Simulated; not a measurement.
# Ba3S4, a composed functional: a self-consistent calculation at fixed positions

Program: an electronic-structure code (development build), plane waves with its own PAW datasets. The cell is a crystal's, with a point defect. It was generated, and needn't be a real material.

## Input

Lengths are in Å, energies in eV and positions fractional. Keys for the starting density, mixing and convergence are left out.

```yaml
crystal:
  lattice:
    - [4.999626, 0.005194, -0.055462]
    - [0.010151, 9.642908, 0.008952]
    - [-0.092924, 0.004538, 4.88782]
  atoms:
    - { symbol: Ba, position: [0.749629, 0.198688, 0.765678] }
    - { symbol: Ba, position: [0.247485, 0.782433, 0.266915] }
    - { symbol: Ba, position: [0.222823, 0.422863, 0.221201] }
    - { symbol: S, position: [0.697981, 0.853902, 0.767521] }
    - { symbol: S, position: [0.249021, 0.169423, 0.320268] }
    - { symbol: S, position: [0.704282, 0.487549, 0.278389] }
    - { symbol: S, position: [0.220792, 0.516308, 0.719519] }
kpoints:
  mp_grid: { grid: [4, 2, 4], shift: [0.5, 0.5, 0.5] }
magnetization:
  spin_polarized: false
scf:
  occupations: { method: fermi_dirac }
  lower_state_search: "off"
hamiltonian:
  pseudopotentials: { kind: paw }
  xc: { exchange: rpbe, correlation: pbe }
total_charge: -2
basis:
  ecutwfc: 420
```

## Result

- Free energy: -21493.8897 eV per cell, -3070.5557 eV per atom (its zero depends on the PAW datasets)
- Energy extrapolated to zero smearing: -21493.8849 eV per cell
- Valence electrons: 56
- k-points at the start of the run: 16
- Spin: not polarised

Electrons near each atom are the smooth valence density's integral over a sphere (radii in Å: Ba 1.40, S 1.32). The spheres may overlap, only waves up to 11 Å⁻¹ are summed, and the values aren't ionic charges.

| Atom | Electrons |
|---|---|
| Ba 1 | 7.37 |
| Ba 2 | 7.36 |
| Ba 3 | 7.98 |
| S 4 | 5.27 |
| S 5 | 5.46 |
| S 6 | 5.52 |
| S 7 | 5.51 |

Long-wave Fourier components of the smooth valence density, as its integral over the cell times exp(-iG·r), in electrons:

| h k l | d, Å | Re | Im |
|---|---|---|---|
| 0 1 0 | 9.643 | -8.58 | -4.12 |
| 1 0 0 | 4.998 | -0.80 | -6.76 |
| 0 0 1 | 4.886 | -2.07 | -5.83 |
| 0 2 0 | 4.821 | -1.28 | 4.39 |
| 1 1 0 | 4.441 | 0.64 | 4.98 |
| 1 -1 0 | 4.433 | -3.27 | 7.67 |
| 0 1 1 | 4.362 | 0.50 | 6.85 |
| 0 1 -1 | 4.355 | -0.42 | -6.07 |
| 1 0 -1 | 3.548 | 13.2 | 2.45 |
| 1 2 0 | 3.474 | 0.98 | -1.73 |
| 1 -2 0 | 3.466 | -0.45 | -0.31 |
| 1 0 1 | 3.442 | -12.5 | 1.61 |
| 0 2 1 | 3.435 | 3.24 | 0.71 |
| 0 2 -1 | 3.429 | -3.21 | 3.03 |

This state isn't known to be the ground state.
